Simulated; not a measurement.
# F6Cs2Cu, a composed functional: a self-consistent calculation at fixed positions

Program: an electronic-structure code (development build), plane waves with its own PAW datasets. The cell is strained, with displaced atoms. It was generated, and needn't be a real material.

## Input

Lengths are in Å, energies in eV and positions fractional. Keys for the starting density, mixing and convergence are left out.

```yaml
crystal:
  lattice:
    - [-3.196367, 3.175437, 4.488545]
    - [3.194856, -3.231123, 4.526878]
    - [3.196766, 3.231521, -4.527947]
  atoms:
    - { symbol: F, position: [0.231928, 0.18394, 0.016832] }
    - { symbol: F, position: [0.798449, 0.80113, 0.986687] }
    - { symbol: F, position: [0.178667, 0.179868, 0.411414] }
    - { symbol: F, position: [0.217796, 0.800091, 0.999944] }
    - { symbol: F, position: [0.800841, 0.821452, 0.606222] }
    - { symbol: F, position: [0.787538, 0.185629, 0.978941] }
    - { symbol: Cs, position: [0.742816, 0.254028, 0.490013] }
    - { symbol: Cs, position: [0.220472, 0.748917, 0.4706] }
    - { symbol: Cu, position: [0.990192, 0.984978, 0.984424] }
kpoints:
  mp_grid: { grid: [4, 4, 4], shift: [0.0, 0.5, 0.5] }
magnetization:
  spin_polarized: false
scf:
  occupations: { method: fermi_dirac }
  lower_state_search: "off"
hamiltonian:
  pseudopotentials: { kind: paw }
  xc: { exchange: { rpbe: 0.18, pbe: 0.82 }, correlation: lyp }
basis:
  ecutwfc: 420
```

## Result

- Free energy: -22821.8406 eV per cell, -2535.7601 eV per atom (its zero depends on the PAW datasets)
- Energy extrapolated to zero smearing: -22821.7345 eV per cell
- Valence electrons: 79
- k-points at the start of the run: 32
- Spin: not polarised

Electrons near each atom are the smooth valence density's integral over a sphere (radii in Å: F 0.96, Cs 1.40, Cu 1.40). The spheres may overlap, only waves up to 11 Å⁻¹ are summed, and the values aren't ionic charges.

| Atom | Electrons |
|---|---|
| F 1 | 6.64 |
| F 2 | 6.71 |
| F 3 | 6.62 |
| F 4 | 6.64 |
| F 5 | 6.70 |
| F 6 | 6.65 |
| Cs 7 | 6.68 |
| Cs 8 | 6.67 |
| Cu 9 | 20.69 |

Long-wave Fourier components of the smooth valence density, as its integral over the cell times exp(-iG·r), in electrons:

| h k l | d, Å | Re | Im |
|---|---|---|---|
| 0 1 -1 | 5.253 | 28.0 | 0.41 |
| 1 0 -1 | 5.215 | 27.1 | -0.89 |
| 0 1 0 | 5.213 | 31.4 | 1.93 |
| 1 0 0 | 5.192 | 28.0 | 1.06 |
| 0 0 1 | 4.525 | 20.5 | 1.56 |
| 1 -1 0 | 4.525 | 20.1 | -2.10 |
| 1 1 -1 | 4.508 | 20.7 | 2.45 |
| 1 1 -2 | 3.208 | 14.1 | -4.27 |
| 0 2 -1 | 3.207 | 15.5 | -0.13 |
| 1 -1 1 | 3.203 | 12.4 | 0.77 |
| 1 -1 -1 | 3.196 | 14.6 | -3.30 |
| 2 0 -1 | 3.180 | 12.6 | 5.85 |
| 1 1 0 | 3.179 | 15.1 | 3.28 |
| 0 1 -2 | 2.738 | 14.6 | -2.11 |

This state isn't known to be the ground state.
